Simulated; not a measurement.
# RbHgN3O6, PBE: a self-consistent calculation at fixed positions

Program: an electronic-structure code (development build), plane waves with its own PAW datasets. The cell is a known structure type with other elements put in, then strained and with its atoms displaced. It was generated, and needn't be a real material.

## Input

Lengths are in Å, energies in eV and positions fractional. Keys for the starting density, mixing and convergence are left out.

```yaml
crystal:
  lattice:
    - [5.213669, -0.162016, -0.13407]
    - [-0.162016, 5.548027, 0.066284]
    - [-0.13407, 0.066284, 5.503197]
  atoms:
    - { symbol: Rb, position: [0.008147, 0.998849, 0.999172] }
    - { symbol: Hg, position: [0.505259, 0.50206, 0.501915] }
    - { symbol: "N", position: [0.999662, 0.500468, 0.496955] }
    - { symbol: "N", position: [0.497963, 0.000819, 0.501327] }
    - { symbol: "N", position: [0.497082, 0.50133, 0.000103] }
    - { symbol: O, position: [0.997664, 0.240782, 0.499252] }
    - { symbol: O, position: [0.001361, 0.762205, 0.5034] }
    - { symbol: O, position: [0.499001, 0.999078, 0.248786] }
    - { symbol: O, position: [0.497877, 0.003245, 0.760533] }
    - { symbol: O, position: [0.235718, 0.502328, 0.003721] }
    - { symbol: O, position: [0.758274, 0.499479, 0.994922] }
kpoints:
  mp_grid: { grid: [4, 3, 4], shift: [0.5, 0.0, 0.0] }
magnetization:
  spin_polarized: false
scf:
  occupations: { method: fermi_dirac }
  lower_state_search: "off"
hamiltonian:
  pseudopotentials: { kind: paw }
  xc: pbe
basis:
  ecutwfc: 420
```

## Result

- Free energy: -21614.3079 eV per cell, -1964.9371 eV per atom (its zero depends on the PAW datasets)
- Energy extrapolated to zero smearing: -21614.0594 eV per cell
- Valence electrons: 80
- k-points at the start of the run: 24
- Spin: not polarised

Electrons near each atom are the smooth valence density's integral over a sphere (radii in Å: Rb 1.40, Hg 1.40, N 1.02, O 0.95). The spheres may overlap, only waves up to 11 Å⁻¹ are summed, and the values aren't ionic charges.

| Atom | Electrons |
|---|---|
| Rb 1 | 7.47 |
| Hg 2 | 18.49 |
| N 3 | 4.90 |
| N 4 | 5.02 |
| N 5 | 5.22 |
| O 6 | 5.51 |
| O 7 | 5.50 |
| O 8 | 5.57 |
| O 9 | 5.52 |
| O 10 | 5.60 |
| O 11 | 5.60 |

Long-wave Fourier components of the smooth valence density, as its integral over the cell times exp(-iG·r), in electrons:

| h k l | d, Å | Re | Im |
|---|---|---|---|
| 0 1 0 | 5.539 | -13.8 | 0.28 |
| 0 0 1 | 5.497 | -14.3 | 0.32 |
| 1 0 0 | 5.202 | -13.5 | 0.03 |
| 0 1 1 | 3.945 | 6.69 | -0.12 |
| 1 -1 0 | 3.910 | 6.61 | -0.79 |
| 1 0 -1 | 3.874 | 7.34 | -0.64 |
| 0 1 -1 | 3.860 | 6.56 | 0.00 |
| 1 0 1 | 3.689 | 6.55 | -0.96 |
| 1 1 0 | 3.684 | 6.62 | -0.92 |
| 1 -1 -1 | 3.268 | -0.99 | -0.11 |
| 1 -1 1 | 3.110 | -0.06 | 0.37 |
| 1 1 -1 | 3.090 | -0.66 | 0.22 |
| 1 1 1 | 3.032 | -0.60 | 0.68 |
| 0 2 0 | 2.770 | 31.9 | -0.40 |

This state isn't known to be the ground state.
